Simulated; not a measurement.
# Ir6Sn5B2, r2SCAN: a self-consistent calculation at fixed positions

Program: an electronic-structure code (development build), plane waves with its own PAW datasets. The cell is disordered. It was generated, and needn't be a real material.

## Input

Lengths are in Å, energies in eV and positions fractional. Keys for the starting density, mixing and convergence are left out.

```yaml
crystal:
  lattice:
    - [6.724043, -0.9731, -0.536109]
    - [-0.451836, 5.299483, 2.364122]
    - [-0.33733, -0.675218, 6.559843]
  atoms:
    - { symbol: Ir, position: [0.780592, 0.839882, 0.085344] }
    - { symbol: Ir, position: [0.892559, 0.514554, 0.465793] }
    - { symbol: Ir, position: [0.04024, 0.544654, 0.073129] }
    - { symbol: Ir, position: [0.146182, 0.082352, 0.2255] }
    - { symbol: Ir, position: [0.39042, 0.907135, 0.024978] }
    - { symbol: Ir, position: [0.354099, 0.468636, 0.379266] }
    - { symbol: Sn, position: [0.521439, 0.928914, 0.430218] }
    - { symbol: Sn, position: [0.55819, 0.363127, 0.090351] }
    - { symbol: Sn, position: [0.877916, 0.002862, 0.660798] }
    - { symbol: Sn, position: [0.217547, 0.29585, 0.791034] }
    - { symbol: Sn, position: [0.192218, 0.783412, 0.672757] }
    - { symbol: B, position: [0.872348, 0.269841, 0.869964] }
    - { symbol: B, position: [0.832209, 0.173372, 0.281529] }
kpoints:
  mp_grid: { grid: [3, 4, 3], shift: [0.0, 0.0, 0.5] }
magnetization:
  spin_polarized: false
scf:
  occupations: { method: fermi_dirac, width: 0.0298 }
  lower_state_search: "off"
hamiltonian:
  pseudopotentials: { kind: paw }
  xc: r2scan
basis:
  ecutwfc: 500
```

## Result

- Free energy: -102187.9298 eV per cell, -7860.6100 eV per atom (its zero depends on the PAW datasets)
- Energy extrapolated to zero smearing: -102187.9133 eV per cell
- Valence electrons: 178
- k-points at the start of the run: 19
- Spin: not polarised

Electrons near each atom are the smooth valence density's integral over a sphere (radii in Å: Ir 1.40, Sn 1.40, B 1.15). The spheres may overlap, only waves up to 11 Å⁻¹ are summed, and the values aren't ionic charges.

| Atom | Electrons |
|---|---|
| Ir 1 | 15.88 |
| Ir 2 | 15.75 |
| Ir 3 | 15.89 |
| Ir 4 | 15.90 |
| Ir 5 | 15.97 |
| Ir 6 | 15.81 |
| Sn 7 | 12.45 |
| Sn 8 | 12.33 |
| Sn 9 | 12.47 |
| Sn 10 | 12.46 |
| Sn 11 | 12.47 |
| B 12 | 2.45 |
| B 13 | 2.64 |

Long-wave Fourier components of the smooth valence density, as its integral over the cell times exp(-iG·r), in electrons:

| h k l | d, Å | Re | Im |
|---|---|---|---|
| 1 0 0 | 6.613 | 12.7 | -18.0 |
| 0 0 1 | 6.263 | 9.28 | -24.4 |
| 0 1 0 | 5.396 | 4.28 | 7.26 |
| 0 1 1 | 4.867 | 6.28 | 8.00 |
| 1 -1 0 | 4.705 | -1.59 | 3.08 |
| 1 0 -1 | 4.646 | -6.75 | -13.5 |
| 1 0 1 | 4.454 | 1.02 | 10.1 |
| 1 -1 -1 | 4.428 | 9.45 | -2.90 |
| 1 1 0 | 3.800 | -16.6 | 4.13 |
| 0 1 -1 | 3.593 | 7.81 | -5.91 |
| 1 1 1 | 3.554 | -14.5 | 9.25 |
| 1 -1 1 | 3.328 | -3.78 | -12.5 |
| 2 0 0 | 3.306 | -1.90 | 14.2 |
| 0 1 2 | 3.145 | 1.38 | 4.26 |

This state isn't known to be the ground state.
